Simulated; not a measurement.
# Hf2W4, a composed functional: a self-consistent calculation at fixed positions

Program: an electronic-structure code (development build), plane waves with its own PAW datasets. The cell is a known structure type with other elements put in, at an estimated volume. It was generated, and needn't be a real material.

## Input

Lengths are in Å, energies in eV and positions fractional. Keys for the starting density, mixing and convergence are left out.

```yaml
crystal:
  lattice:
    - [0.0, 3.828153, 3.828153]
    - [3.828153, 0.0, 3.828153]
    - [3.828153, 3.828153, 0.0]
  atoms:
    - { symbol: Hf, position: [0.0, 0.0, 0.0] }
    - { symbol: Hf, position: [0.25, 0.25, 0.25] }
    - { symbol: W, position: [0.625, 0.625, 0.625] }
    - { symbol: W, position: [0.125, 0.625, 0.625] }
    - { symbol: W, position: [0.625, 0.625, 0.125] }
    - { symbol: W, position: [0.625, 0.125, 0.625] }
kpoints:
  mp_grid: { grid: [2, 2, 2], shift: [0, 0, 0] }
magnetization:
  spin_polarized: false
scf:
  occupations: { method: cold, width: 0.0165 }
hamiltonian:
  pseudopotentials: { kind: paw }
  xc:
    exchange: pbe
    correlation: pbe
    exx: { coeff: 0.389, omega: 0.191 }
basis:
  ecutwfc: 420
```

## Result

The hybrid ran on the mesh above. Its free energy and density were then corrected to a 4×4×4 mesh, by adding the change that a PBE run showed between the two meshes.

- Free energy: -72989.7844 eV per cell, -12164.9641 eV per atom (its zero depends on the PAW datasets)
- Valence electrons: 108
- k-points at the start of the run: 3
- Spin: not polarised

Electrons near each atom are the smooth valence density's integral over a sphere (radii in Å: Hf 1.40, W 1.40). The spheres may overlap, only waves up to 11 Å⁻¹ are summed, and the values aren't ionic charges.

| Atom | Electrons |
|---|---|
| Hf 1 | 23.79 |
| Hf 2 | 23.79 |
| W 3 | 12.59 |
| W 4 | 12.59 |
| W 5 | 12.59 |
| W 6 | 12.59 |

Long-wave Fourier components of the smooth valence density, as its integral over the cell times exp(-iG·r), in electrons:

| h k l | d, Å | Re | Im |
|---|---|---|---|
| 1 1 1 | 4.420 | 6.68 | 6.68 |
| 0 0 1 | 4.420 | 6.68 | -6.68 |
| 0 1 0 | 4.420 | 6.68 | -6.68 |
| 1 0 0 | 4.420 | 6.68 | -6.68 |
| 1 2 1 | 2.707 | 32.2 | 0.00 |
| 2 1 1 | 2.707 | 32.2 | 0.00 |
| 0 1 -1 | 2.707 | 32.2 | 0.00 |
| 1 0 -1 | 2.707 | 32.2 | 0.00 |
| 1 1 2 | 2.707 | 32.2 | 0.00 |
| 1 -1 0 | 2.707 | 32.2 | 0.00 |
| 0 2 1 | 2.308 | 21.1 | 21.1 |
| 1 2 2 | 2.308 | 21.1 | -21.1 |
| 2 0 1 | 2.308 | 21.1 | 21.1 |
| 2 1 2 | 2.308 | 21.1 | -21.1 |

This state isn't known to be the ground state.
